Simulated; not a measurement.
# Br4Ag2Au2Tm2, a composed functional: a self-consistent calculation at fixed positions

Program: an electronic-structure code (development build), plane waves with its own PAW datasets. The cell is a stack of two films. It was generated, and needn't be a real material.

## Input

Lengths are in Å, energies in eV and positions fractional. Keys for the starting density, mixing and convergence are left out.

```yaml
crystal:
  lattice:
    - [3.730668, -0.094687, 0.060895]
    - [0.094687, -3.789522, 0.001255]
    - [0.254961, -0.005254, 16.637243]
  atoms:
    - { symbol: Br, position: [0.21256, 0.680882, 0.077138], spin: 0.0 }
    - { symbol: Br, position: [0.617811, 0.192699, 0.085292], spin: 0.0 }
    - { symbol: Br, position: [0.11013, 0.242144, 0.478252], spin: 0.0 }
    - { symbol: Br, position: [0.601505, 0.756798, 0.314577], spin: 0.0 }
    - { symbol: Ag, position: [0.185934, 0.188017, 0.246029], spin: 0.0 }
    - { symbol: Ag, position: [0.618647, 0.707516, 0.539364], spin: 0.0 }
    - { symbol: Au, position: [0.289048, 0.412028, 0.757126], spin: 0.0 }
    - { symbol: Au, position: [0.293478, 0.519092, 0.956825], spin: 0.0 }
    - { symbol: Tm, position: [0.770565, 0.07615, 0.67902], spin: 2.0 }
    - { symbol: Tm, position: [0.914073, 0.04659, 0.8517], spin: -2.0 }
kpoints:
  mp_grid: { grid: [5, 5, 1], shift: [0.0, 0.5, 0.5] }
magnetization:
  spin_polarized: true
scf:
  occupations: { method: fermi_dirac, width: 0.0192 }
hamiltonian:
  pseudopotentials: { kind: paw }
  xc: { exchange: rpw86, correlation: pbe }
basis:
  ecutwfc: 420
```

## Result

- Free energy: -78958.7579 eV per cell, -7895.8758 eV per atom (its zero depends on the PAW datasets)
- Energy extrapolated to zero smearing: -78958.7507 eV per cell
- Valence electrons: 150
- k-points at the start of the run: 13
- Spin: collinear
- Total spin moment of the cell: about 0.0 μB

Electrons near each atom are the smooth valence density's integral over a sphere (radii in Å: Br 1.40, Ag 1.40, Au 1.40, Tm 1.40). The spheres may overlap, only waves up to 11 Å⁻¹ are summed, and the values aren't ionic charges. The spin moments are the program's own, from other spheres that don't overlap.

| Atom | Electrons | Spin moment, μB |
|---|---|---|
| Br 1 | 6.81 | 0.01 |
| Br 2 | 6.30 | 0.01 |
| Br 3 | 6.06 | 0.00 |
| Br 4 | 6.08 | 0.00 |
| Ag 5 | 17.90 | 0.00 |
| Ag 6 | 17.95 | 0.00 |
| Au 7 | 18.13 | 0.00 |
| Au 8 | 18.21 | 0.00 |
| Tm 9 | 21.10 | 1.32 |
| Tm 10 | 21.02 | -1.35 |

Long-wave Fourier components of the smooth valence density, as its integral over the cell times exp(-iG·r), in electrons:

| h k l | d, Å | Re | Im |
|---|---|---|---|
| 0 0 1 | 16.631 | 7.27 | 34.2 |
| 0 0 2 | 8.315 | -16.3 | 0.99 |
| 0 0 3 | 5.544 | -3.28 | 14.7 |
| 0 0 4 | 4.158 | 25.0 | -2.92 |
| 0 1 0 | 3.786 | 8.81 | -18.5 |
| 1 0 0 | 3.726 | 3.23 | -4.91 |
| 0 1 -1 | 3.692 | -11.3 | -15.4 |
| 0 1 1 | 3.691 | -2.68 | -4.13 |
| 1 0 1 | 3.660 | -8.88 | -19.4 |
| 1 0 -1 | 3.611 | 31.2 | -29.3 |
| 0 1 -2 | 3.446 | -25.0 | 35.5 |
| 0 1 2 | 3.445 | -20.5 | 31.2 |
| 1 0 2 | 3.441 | -1.23 | 20.2 |
| 1 0 -2 | 3.361 | -30.1 | -9.48 |

A later search on this cell and these settings reached a state 1.8 meV per atom lower, so the state above isn't the ground state. An open f shell has many self-consistent states, and a run often ends in a higher one.
